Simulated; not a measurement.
# Mn2Cl2O6N6, r2SCAN: a self-consistent calculation at fixed positions

Program: an electronic-structure code (development build), plane waves with its own PAW datasets. The cell is a known structure type with other elements put in, then strained and with its atoms displaced. It was generated, and needn't be a real material.

## Input

Lengths are in Å, energies in eV and positions fractional. Keys for the starting density, mixing and convergence are left out.

```yaml
crystal:
  lattice:
    - [7.162011, -0.022666, 0.007512]
    - [-3.600635, 6.236337, -0.013613]
    - [0.006329, -0.009588, 6.077274]
  atoms:
    - { symbol: Mn, position: [0.653061, 0.318711, 0.275716] }
    - { symbol: Mn, position: [0.326338, 0.673406, 0.78877] }
    - { symbol: Cl, position: [0.644382, 0.323246, 0.672645] }
    - { symbol: Cl, position: [0.329375, 0.680127, 0.157308] }
    - { symbol: O, position: [0.854476, 0.717182, 0.049464] }
    - { symbol: O, position: [0.131039, 0.870264, 0.554914] }
    - { symbol: O, position: [0.252339, 0.131375, 0.050765] }
    - { symbol: O, position: [0.132601, 0.268616, 0.569928] }
    - { symbol: O, position: [0.877502, 0.150143, 0.066383] }
    - { symbol: O, position: [0.759423, 0.864778, 0.565929] }
    - { symbol: "N", position: [0.79658, 0.609843, 0.183605] }
    - { symbol: "N", position: [0.222146, 0.808237, 0.664069] }
    - { symbol: "N", position: [0.411528, 0.205732, 0.171285] }
    - { symbol: "N", position: [0.214706, 0.410725, 0.673977] }
    - { symbol: "N", position: [0.776925, 0.204151, 0.174985] }
    - { symbol: "N", position: [0.585383, 0.791328, 0.683759] }
kpoints:
  mp_grid: { grid: [3, 3, 3], shift: [0.0, 0.0, 0.5] }
magnetization:
  spin_polarized: false
scf:
  occupations: { method: fermi_dirac, width: 0.014 }
  lower_state_search: "off"
hamiltonian:
  pseudopotentials: { kind: paw }
  xc: r2scan
basis:
  ecutwfc: 500
```

## Result

- Free energy: -15681.5261 eV per cell, -980.0954 eV per atom (its zero depends on the PAW datasets)
- Energy extrapolated to zero smearing: -15681.5192 eV per cell
- Valence electrons: 110
- k-points at the start of the run: 14
- Spin: not polarised

Electrons near each atom are the smooth valence density's integral over a sphere (radii in Å: Mn 1.40, Cl 1.28, O 0.95, N 1.02). The spheres may overlap, only waves up to 11 Å⁻¹ are summed, and the values aren't ionic charges.

| Atom | Electrons |
|---|---|
| Mn 1 | 16.50 |
| Mn 2 | 16.27 |
| Cl 3 | 6.16 |
| Cl 4 | 6.21 |
| O 5 | 6.30 |
| O 6 | 6.01 |
| O 7 | 5.88 |
| O 8 | 6.21 |
| O 9 | 6.01 |
| O 10 | 5.71 |
| N 11 | 6.10 |
| N 12 | 5.77 |
| N 13 | 5.61 |
| N 14 | 6.01 |
| N 15 | 5.87 |
| N 16 | 5.19 |

Long-wave Fourier components of the smooth valence density, as its integral over the cell times exp(-iG·r), in electrons:

| h k l | d, Å | Re | Im |
|---|---|---|---|
| 1 -1 0 | 6.225 | -8.53 | -1.88 |
| 0 1 0 | 6.225 | -6.30 | -0.42 |
| 1 0 0 | 6.191 | -9.40 | -1.50 |
| 0 0 1 | 6.077 | 1.70 | 0.76 |
| 1 -1 1 | 4.356 | -25.8 | 0.93 |
| 0 1 -1 | 4.355 | 23.9 | -0.79 |
| 0 1 1 | 4.342 | -26.3 | -1.52 |
| 1 -1 -1 | 4.341 | 22.8 | -1.06 |
| 1 0 1 | 4.338 | 24.3 | 1.67 |
| 1 0 -1 | 4.337 | -25.8 | 0.45 |
| 1 -2 0 | 3.601 | 21.0 | -0.82 |
| 2 -1 0 | 3.581 | 24.7 | 4.36 |
| 1 1 0 | 3.581 | 22.2 | 1.49 |
| 2 -2 0 | 3.112 | -27.5 | -2.08 |

This state isn't known to be the ground state.
